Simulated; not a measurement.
# N2Zn4F2, a composed functional: a self-consistent calculation at fixed positions

Program: an electronic-structure code (development build), plane waves with its own PAW datasets. The cell is a known structure type with other elements put in, at an estimated volume. It was generated, and needn't be a real material. It carries a charge of +2 e.

## Input

Lengths are in Å, energies in eV and positions fractional. Keys for the starting density, mixing and convergence are left out.

```yaml
crystal:
  lattice:
    - [0.0, 4.164858, 0.0]
    - [4.164858, 0.0, 0.0]
    - [2.082429, 2.082429, -4.995641]
  atoms:
    - { symbol: "N", position: [0.5, 0.5, 0.0] }
    - { symbol: "N", position: [0.25, 0.75, 0.5] }
    - { symbol: Zn, position: [0.1595, 0.1595, 0.681] }
    - { symbol: Zn, position: [0.9095, 0.4095, 0.181] }
    - { symbol: Zn, position: [0.5905, 0.0905, 0.819] }
    - { symbol: Zn, position: [0.8405, 0.8405, 0.319] }
    - { symbol: F, position: [0.0, 0.0, 0.0] }
    - { symbol: F, position: [0.75, 0.25, 0.5] }
kpoints:
  mp_grid: { grid: [5, 5, 4], shift: [0.0, 0.0, 0.5] }
magnetization:
  spin_polarized: false
scf:
  occupations: { method: fermi_dirac, width: 0.0232 }
  lower_state_search: "off"
hamiltonian:
  pseudopotentials: { kind: paw }
  xc: { exchange: r2scan, correlation: pbesol }
total_charge: 2
basis:
  ecutwfc: 500
```

## Result

- Free energy: -15722.2493 eV per cell, -1965.2812 eV per atom (its zero depends on the PAW datasets)
- Energy extrapolated to zero smearing: -15722.2457 eV per cell
- Valence electrons: 70
- k-points at the start of the run: 30
- Spin: not polarised

Electrons near each atom are the smooth valence density's integral over a sphere (radii in Å: N 1.02, Zn 1.40, F 0.96). The spheres may overlap, only waves up to 11 Å⁻¹ are summed, and the values aren't ionic charges.

| Atom | Electrons |
|---|---|
| N 1 | 4.38 |
| N 2 | 4.38 |
| Zn 3 | 12.50 |
| Zn 4 | 12.50 |
| Zn 5 | 12.50 |
| Zn 6 | 12.50 |
| F 7 | 7.08 |
| F 8 | 7.08 |

Long-wave Fourier components of the smooth valence density, as the integral over the cell of the density times exp(-iG·r), in electrons:

| h k l | d, Å | Re | Im |
|---|---|---|---|
| 0 1 0 | 3.844 | 12.0 | -12.0 |
| 0 1 1 | 3.844 | 12.0 | 12.0 |
| 1 0 0 | 3.844 | 12.0 | 12.0 |
| 1 0 1 | 3.844 | 12.0 | -12.0 |
| 0 1 2 | 2.601 | -13.2 | 13.2 |
| 0 1 -1 | 2.601 | -13.3 | -13.3 |
| 1 0 2 | 2.601 | -13.2 | -13.2 |
| 1 0 -1 | 2.601 | -13.3 | 13.3 |
| 1 1 0 | 2.537 | 2.60 | 0.00 |
| 1 1 2 | 2.537 | 2.60 | 0.00 |
| 1 -1 1 | 2.537 | 2.60 | 0.00 |
| 1 -1 -1 | 2.537 | 2.60 | 0.00 |
| 0 0 2 | 2.498 | -4.27 | 0.00 |
| 0 2 1 | 2.082 | 38.9 | 0.00 |

This state isn't known to be the ground state.
